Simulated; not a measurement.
# SrSn2Zn2, a composed functional: a self-consistent calculation at fixed positions

Program: an electronic-structure code (development build), plane waves with its own PAW datasets. The cell is a known structure type with other elements put in, at an estimated volume. It was generated, and needn't be a real material.

## Input

Lengths are in Å, energies in eV and positions fractional. Keys for the starting density, mixing and convergence are left out.

```yaml
crystal:
  lattice:
    - [0.0, 4.502109, 0.0]
    - [4.502109, 0.0, 0.0]
    - [2.251054, 2.251054, -5.741176]
  atoms:
    - { symbol: Sr, position: [0.0, 0.0, 0.0] }
    - { symbol: Sn, position: [0.391, 0.391, 0.218] }
    - { symbol: Sn, position: [0.609, 0.609, 0.782] }
    - { symbol: Zn, position: [0.75, 0.25, 0.5] }
    - { symbol: Zn, position: [0.25, 0.75, 0.5] }
kpoints:
  mp_grid: { grid: [4, 4, 3], shift: [0.0, 0.0, 0.0] }
magnetization:
  spin_polarized: false
scf:
  occupations: { method: fermi_dirac }
  lower_state_search: "off"
hamiltonian:
  pseudopotentials: { kind: paw }
  xc:
    exchange: { pbe: { weight: 1.0, kappa: 0.548, mu: 0.1389 } }
    correlation: lyp
basis:
  ecutwfc: 420
```

## Result

- Free energy: -21948.5135 eV per cell, -4389.7027 eV per atom (its zero depends on the PAW datasets)
- Energy extrapolated to zero smearing: -21948.4872 eV per cell
- Valence electrons: 62
- k-points at the start of the run: 17
- Spin: not polarised

Electrons near each atom are the smooth valence density's integral over a sphere (radii in Å: Sr 1.40, Sn 1.40, Zn 1.40). The spheres may overlap, only waves up to 11 Å⁻¹ are summed, and the values aren't ionic charges.

| Atom | Electrons |
|---|---|
| Sr 1 | 8.07 |
| Sn 2 | 12.53 |
| Sn 3 | 12.53 |
| Zn 4 | 11.23 |
| Zn 5 | 11.23 |

Long-wave Fourier components of the smooth valence density, as the integral over the cell of the density times exp(-iG·r), in electrons:

| h k l | d, Å | Re | Im |
|---|---|---|---|
| 0 0 1 | 5.741 | -9.02 | 0.00 |
| 0 1 0 | 4.191 | -9.70 | 0.00 |
| 0 1 1 | 4.191 | -9.70 | 0.00 |
| 1 0 0 | 4.191 | -9.70 | 0.00 |
| 1 0 1 | 4.191 | -9.70 | 0.00 |
| 1 1 1 | 3.183 | 4.57 | 0.00 |
| 1 -1 0 | 3.183 | 4.58 | 0.00 |
| 0 1 2 | 2.916 | 11.9 | 0.00 |
| 0 1 -1 | 2.916 | 11.9 | 0.00 |
| 1 0 2 | 2.916 | 11.9 | 0.00 |
| 1 0 -1 | 2.916 | 11.9 | 0.00 |
| 0 0 2 | 2.871 | 6.23 | 0.00 |
| 1 1 0 | 2.784 | 23.4 | 0.00 |
| 1 1 2 | 2.784 | 23.4 | 0.00 |

This state isn't known to be the ground state.
